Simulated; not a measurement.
# Ge2, PBEsol: a self-consistent calculation at fixed positions

Program: an electronic-structure code (development build), plane waves with its own PAW datasets. The cell is a known structure type with other elements put in, then strained and with its atoms displaced. It was generated, and needn't be a real material.

## Input

Lengths are in Å, energies in eV and positions fractional. Keys for the starting density, mixing and convergence are left out.

```yaml
crystal:
  lattice:
    - [1.586777, -3.199966, 0.025602]
    - [1.588682, -1.156831, -2.881322]
    - [2.364177, 3.263107, 0.014725]
  atoms:
    - { symbol: Ge, position: [0.430581, 0.740427, 0.669182] }
    - { symbol: Ge, position: [0.531315, 0.292114, 0.338455] }
kpoints:
  mp_grid: { grid: [7, 6, 5], shift: [0.5, 0.5, 0.0] }
magnetization:
  spin_polarized: false
scf:
  occupations: { method: fermi_dirac }
  lower_state_search: "off"
hamiltonian:
  pseudopotentials: { kind: paw }
  xc: pbesol
basis:
  ecutwfc: 420
```

## Result

- Free energy: -8505.2492 eV per cell, -4252.6246 eV per atom (its zero depends on the PAW datasets)
- Energy extrapolated to zero smearing: -8505.2328 eV per cell
- Valence electrons: 28
- k-points at the start of the run: 105
- Spin: not polarised

Electrons near each atom are the smooth valence density's integral over a sphere (radii in Å: Ge 1.40). The spheres may overlap, only waves up to 11 Å⁻¹ are summed, and the values aren't ionic charges.

| Atom | Electrons |
|---|---|
| Ge 1 | 13.31 |
| Ge 2 | 13.31 |

Long-wave Fourier components of the smooth valence density, as its integral over the cell times exp(-iG·r), in electrons:

| h k l | d, Å | Re | Im |
|---|---|---|---|
| 0 0 1 | 3.412 | -10.5 | 0.25 |
| 1 0 -1 | 2.990 | 4.10 | 0.59 |
| 1 1 0 | 2.913 | 8.79 | 0.15 |
| 0 1 0 | 2.901 | -3.04 | 0.31 |
| 1 1 -1 | 2.633 | -17.8 | -0.74 |
| 1 0 0 | 2.630 | -16.8 | -2.02 |
| 0 1 1 | 2.620 | -13.5 | 1.71 |
| 1 0 -2 | 1.996 | 10.4 | 1.77 |
| 1 1 1 | 1.949 | 7.52 | -0.05 |
| 0 1 -1 | 1.947 | 13.2 | -1.04 |
| 2 1 -1 | 1.785 | 12.6 | 2.05 |
| 1 -1 -1 | 1.776 | 11.7 | 2.95 |
| 1 2 0 | 1.744 | 10.3 | -0.88 |
| 1 1 -2 | 1.709 | 7.14 | 0.47 |

This state isn't known to be the ground state.
